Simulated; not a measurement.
# CdGa2Se4, r2SCAN: a self-consistent calculation at fixed positions

Program: an electronic-structure code (development build), plane waves with its own PAW datasets. The cell is a known structure type with other elements put in, at an estimated volume, with no exact symmetry. It was generated, and needn't be a real material.

## Input

Lengths are in Å, energies in eV and positions fractional. Keys for the starting density, mixing and convergence are left out.

```yaml
crystal:
  lattice:
    - [-0.04967547, 5.61413619, 0.08803899]
    - [5.72710534, -0.04967547, -0.04886387]
    - [2.88607127, 2.6969079, -5.5829248]
  atoms:
    - { symbol: Cd, position: [0.998644, 0.015625, 0.009262] }
    - { symbol: Ga, position: [0.75057, 0.247071, 0.51082] }
    - { symbol: Ga, position: [0.486656, 0.498329, 0.014281] }
    - { symbol: Se, position: [0.389954, 0.412173, 0.72312] }
    - { symbol: Se, position: [0.582936, 0.133297, 0.284038] }
    - { symbol: Se, position: [0.881796, 0.884252, 0.687809] }
    - { symbol: Se, position: [0.134271, 0.610529, 0.271734] }
kpoints:
  mp_grid: { grid: [4, 4, 3], shift: [0.5, 0.0, 0.0] }
magnetization:
  spin_polarized: false
scf:
  occupations: { method: fermi_dirac }
  lower_state_search: "off"
hamiltonian:
  pseudopotentials: { kind: paw }
  xc: r2scan
basis:
  ecutwfc: 500
```

## Result

- Free energy: -37765.9549 eV per cell, -5395.1364 eV per atom (its zero depends on the PAW datasets)
- Energy extrapolated to zero smearing: -37765.9549 eV per cell
- Valence electrons: 110
- k-points at the start of the run: 24
- Spin: not polarised

Electrons near each atom are the smooth valence density's integral over a sphere (radii in Å: Cd 1.40, Ga 1.40, Se 1.40). The spheres may overlap, only waves up to 11 Å⁻¹ are summed, and the values aren't ionic charges.

| Atom | Electrons |
|---|---|
| Cd 1 | 18.70 |
| Ga 2 | 12.28 |
| Ga 3 | 12.05 |
| Se 4 | 15.08 |
| Se 5 | 15.13 |
| Se 6 | 15.13 |
| Se 7 | 15.12 |

Long-wave Fourier components of the smooth valence density, as the integral over the cell of the density times exp(-iG·r), in electrons:

| h k l | d, Å | Re | Im |
|---|---|---|---|
| 0 0 1 | 5.600 | 4.71 | -2.05 |
| 0 1 1 | 5.133 | 1.24 | 7.41 |
| 1 0 0 | 5.080 | 2.78 | 7.34 |
| 0 1 0 | 5.064 | 3.29 | -12.3 |
| 1 0 1 | 4.957 | 0.90 | -12.3 |
| 1 -1 0 | 4.043 | 16.2 | 2.55 |
| 1 1 1 | 3.974 | 16.0 | -4.66 |
| 1 -1 -1 | 3.332 | 34.2 | -39.9 |
| 1 1 0 | 3.256 | 35.0 | 44.8 |
| 1 -1 1 | 3.226 | 26.8 | 43.4 |
| 1 1 2 | 3.225 | 34.5 | -47.3 |
| 1 0 -1 | 3.153 | 7.53 | -12.8 |
| 0 1 2 | 3.151 | 12.7 | -11.5 |
| 0 1 -1 | 3.104 | 3.94 | 6.90 |

This state isn't known to be the ground state.
